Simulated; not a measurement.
# S11NaZr2Ag, r2SCAN: a self-consistent calculation at fixed positions

Program: an electronic-structure code (development build), plane waves with its own PAW datasets. The cell is a known structure type with other elements put in, at an estimated volume, with no exact symmetry. It was generated, and needn't be a real material.

## Input

Lengths are in Å, energies in eV and positions fractional. Keys for the starting density, mixing and convergence are left out.

```yaml
crystal:
  lattice:
    - [9.3757617, -0.00624791, -0.05581973]
    - [-0.79349193, 6.71656082, 0.08181548]
    - [-2.61021878, -2.16373065, 6.11796727]
  atoms:
    - { symbol: S, position: [0.34952, 0.736671, 0.609672] }
    - { symbol: S, position: [0.652499, 0.269076, 0.401714] }
    - { symbol: S, position: [0.012518, 0.328467, 0.341291] }
    - { symbol: S, position: [0.994376, 0.674981, 0.664591] }
    - { symbol: Na, position: [0.997755, 0.990879, 0.001847] }
    - { symbol: S, position: [0.502256, 0.502521, 0.991785] }
    - { symbol: S, position: [0.320015, 0.222504, 0.527281] }
    - { symbol: S, position: [0.68311, 0.786467, 0.469203] }
    - { symbol: Zr, position: [0.233143, 0.513991, 0.744988] }
    - { symbol: Zr, position: [0.762137, 0.5103, 0.270197] }
    - { symbol: S, position: [0.114406, 0.254745, 0.84967] }
    - { symbol: S, position: [0.887684, 0.719999, 0.149727] }
    - { symbol: S, position: [0.721326, 0.204679, 0.941118] }
    - { symbol: S, position: [0.294032, 0.801546, 0.066045] }
    - { symbol: Ag, position: [0.505181, 0.995913, 0.495851] }
kpoints:
  mp_grid: { grid: [2, 3, 3], shift: [0.5, 0.0, 0.5] }
magnetization:
  spin_polarized: false
scf:
  occupations: { method: fermi_dirac }
  lower_state_search: "off"
hamiltonian:
  pseudopotentials: { kind: paw }
  xc: r2scan
basis:
  ecutwfc: 500
```

## Result

- Free energy: -27445.9658 eV per cell, -1829.7311 eV per atom (its zero depends on the PAW datasets)
- Energy extrapolated to zero smearing: -27445.6761 eV per cell
- Valence electrons: 118
- k-points at the start of the run: 9
- Spin: not polarised

Electrons near each atom are the smooth valence density's integral over a sphere (radii in Å: S 1.32, Na 1.40, Zr 1.40, Ag 1.40). The spheres may overlap, only waves up to 11 Å⁻¹ are summed, and the values aren't ionic charges.

| Atom | Electrons |
|---|---|
| S 1 | 5.16 |
| S 2 | 5.15 |
| S 3 | 5.09 |
| S 4 | 5.18 |
| Na 5 | 8.34 |
| S 6 | 5.15 |
| S 7 | 5.06 |
| S 8 | 5.22 |
| Zr 9 | 10.38 |
| Zr 10 | 10.44 |
| S 11 | 5.13 |
| S 12 | 5.24 |
| S 13 | 5.02 |
| S 14 | 5.13 |
| Ag 15 | 18.05 |

Long-wave Fourier components of the smooth valence density, as its integral over the cell times exp(-iG·r), in electrons:

| h k l | d, Å | Re | Im |
|---|---|---|---|
| 1 0 0 | 8.429 | -7.00 | 0.72 |
| 1 0 -1 | 6.419 | -1.46 | -1.83 |
| 0 1 0 | 6.355 | -1.26 | 2.38 |
| 0 0 1 | 6.127 | -13.2 | -0.13 |
| 1 -1 0 | 5.780 | -13.4 | 0.35 |
| 0 1 -1 | 5.362 | -8.18 | 0.48 |
| 1 1 -1 | 4.920 | 53.9 | -2.16 |
| 1 1 0 | 4.577 | -9.26 | -0.05 |
| 2 0 -1 | 4.470 | -9.83 | 2.00 |
| 2 0 0 | 4.215 | 4.91 | -0.88 |
| 1 -1 1 | 4.211 | 4.50 | -1.23 |
| 1 -1 -1 | 4.198 | 39.3 | 0.19 |
| 1 0 1 | 4.183 | 44.8 | -0.58 |
| 2 -1 0 | 3.976 | 39.6 | -0.56 |

This state isn't known to be the ground state.
